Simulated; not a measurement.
# F2Cu2, PBE: a self-consistent calculation at fixed positions

Program: an electronic-structure code (development build), plane waves with its own PAW datasets. The cell is a known structure type with other elements put in, at an estimated volume. It was generated, and needn't be a real material.

## Input

Lengths are in Å, energies in eV and positions fractional. Keys for the starting density, mixing and convergence are left out.

```yaml
crystal:
  lattice:
    - [3.06316155, 0.0, 0.0]
    - [0.0, 3.06316155, 0.0]
    - [0.0, 0.0, 5.38588997]
  atoms:
    - { symbol: F, position: [0.0, 0.0, 0.25] }
    - { symbol: F, position: [0.0, 0.0, 0.75] }
    - { symbol: Cu, position: [0.5, 0.0, 0.0], spin: 1, spin_axis: [-0.41812, -0.83007, 0.36898] }
    - { symbol: Cu, position: [0.0, 0.5, 0.5], spin: 1, spin_axis: [0.5651, -0.18701, -0.80355] }
kpoints:
  mp_grid: { grid: [6, 6, 4], shift: [0.5, 0.5, 0.5] }
magnetization:
  noncollinear: true
  spin_orbit: false
scf:
  occupations: { method: fermi_dirac, width: 0.0965 }
hamiltonian:
  pseudopotentials: { kind: paw }
  xc: pbe
basis:
  ecutwfc: 420
```

## Result

- Free energy: -14864.6785 eV per cell, -3716.1696 eV per atom (its zero depends on the PAW datasets)
- Energy extrapolated to zero smearing: -14864.6575 eV per cell
- Valence electrons: 52
- k-points at the start of the run: 12
- Spin: spinor wavefunctions, with every site's spin moment under 0.01 μB

Electrons near each atom are the smooth valence density's integral over a sphere (radii in Å: F 0.96, Cu 1.40). The spheres may overlap, only waves up to 11 Å⁻¹ are summed, and the values aren't ionic charges.

| Atom | Electrons |
|---|---|
| F 1 | 6.73 |
| F 2 | 6.73 |
| Cu 3 | 18.52 |
| Cu 4 | 18.52 |

Long-wave Fourier components of the smooth valence density, as its integral over the cell times exp(-iG·r), in electrons:

| h k l | d, Å | Re | Im |
|---|---|---|---|
| 0 1 0 | 3.063 | 10.9 | 0.00 |
| 1 0 0 | 3.063 | 10.9 | 0.00 |
| 0 0 2 | 2.693 | 17.5 | 0.00 |
| 0 1 1 | 2.663 | 27.6 | 0.00 |
| 0 1 -1 | 2.663 | 27.6 | 0.00 |
| 1 0 1 | 2.663 | -27.6 | 0.00 |
| 1 0 -1 | 2.663 | -27.6 | 0.00 |
| 1 1 0 | 2.166 | -15.8 | 0.00 |
| 1 -1 0 | 2.166 | -15.8 | 0.00 |
| 0 1 2 | 2.022 | -8.07 | 0.00 |
| 0 1 -2 | 2.022 | -8.07 | 0.00 |
| 1 0 2 | 2.022 | -8.07 | 0.00 |
| 1 0 -2 | 2.022 | -8.07 | 0.00 |
| 1 1 2 | 1.688 | -26.2 | 0.00 |

This state isn't known to be the ground state.
